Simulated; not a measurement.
# Ba3Cd2Sb4, r2SCAN with spin-orbit coupling: a self-consistent calculation at fixed positions

Program: an electronic-structure code (development build), plane waves with its own PAW datasets. The cell matches entry 4306710 of the Crystallography Open Database, at 0.986 times its volume per atom.

## Input

Lengths are in Å, energies in eV and positions fractional. Keys for the starting density, mixing and convergence are left out.

```yaml
crystal:
  lattice:
    - [0.0, 4.84431, 0.0]
    - [8.875065, -2.422155, 0.0]
    - [2.89111, 0.0, -7.07951]
  atoms:
    - { symbol: Ba, position: [0.14194, 0.28388, 0.40969] }
    - { symbol: Ba, position: [0.85806, 0.71612, 0.59031] }
    - { symbol: Ba, position: [0.0, 0.0, 0.0] }
    - { symbol: Cd, position: [0.33167, 0.66334, 0.97174] }
    - { symbol: Cd, position: [0.66833, 0.33666, 0.02826] }
    - { symbol: Sb, position: [0.20771, 0.41542, 0.80346] }
    - { symbol: Sb, position: [0.79229, 0.58458, 0.19654] }
    - { symbol: Sb, position: [0.49775, 0.9955, 0.68486] }
    - { symbol: Sb, position: [0.50225, 0.0045, 0.31514] }
kpoints:
  mp_grid: { grid: [4, 3, 3], shift: [0.5, 0.0, 0.5] }
magnetization:
  noncollinear: true
  spin_orbit: true
scf:
  occupations: { method: gaussian, width: 0.0248 }
hamiltonian:
  pseudopotentials: { kind: paw_fr }
  xc: r2scan
basis:
  ecutwfc: 500
```

## Result

- Free energy: -60335.2996 eV per cell, -6703.9222 eV per atom (its zero depends on the PAW datasets)
- Energy extrapolated to zero smearing: -60335.2996 eV per cell
- Valence electrons: 130
- k-points at the start of the run: 18
- Spin: spinor wavefunctions, with every site's spin moment under 0.01 μB

Electrons near each atom are the smooth valence density's integral over a sphere (radii in Å: Ba 1.40, Cd 1.40, Sb 1.40). The spheres may overlap, only waves up to 11 Å⁻¹ are summed, and the values aren't ionic charges.

| Atom | Electrons |
|---|---|
| Ba 1 | 7.35 |
| Ba 2 | 7.35 |
| Ba 3 | 7.39 |
| Cd 4 | 18.74 |
| Cd 5 | 18.74 |
| Sb 6 | 13.22 |
| Sb 7 | 13.22 |
| Sb 8 | 13.22 |
| Sb 9 | 13.22 |

Long-wave Fourier components of the smooth valence density, as its integral over the cell times exp(-iG·r), in electrons:

| h k l | d, Å | Re | Im |
|---|---|---|---|
| 0 1 0 | 8.216 | -10.9 | 0.00 |
| 0 0 1 | 7.080 | 29.0 | 0.00 |
| 0 1 1 | 6.778 | -27.9 | 0.00 |
| 1 0 0 | 4.647 | -20.0 | 0.00 |
| 1 -1 0 | 4.647 | -20.1 | 0.00 |
| 0 1 -1 | 4.576 | -24.3 | 0.00 |
| 0 2 1 | 4.335 | -18.5 | 0.00 |
| 0 2 0 | 4.108 | 13.8 | 0.00 |
| 1 0 1 | 4.090 | 16.1 | 0.00 |
| 1 -1 -1 | 4.090 | 16.1 | 0.00 |
| 0 1 2 | 3.817 | -4.72 | 0.00 |
| 1 0 -1 | 3.707 | -24.9 | 0.00 |
| 1 -1 1 | 3.707 | -24.9 | 0.00 |
| 1 1 0 | 3.629 | -8.62 | 0.00 |

This state isn't known to be the ground state.
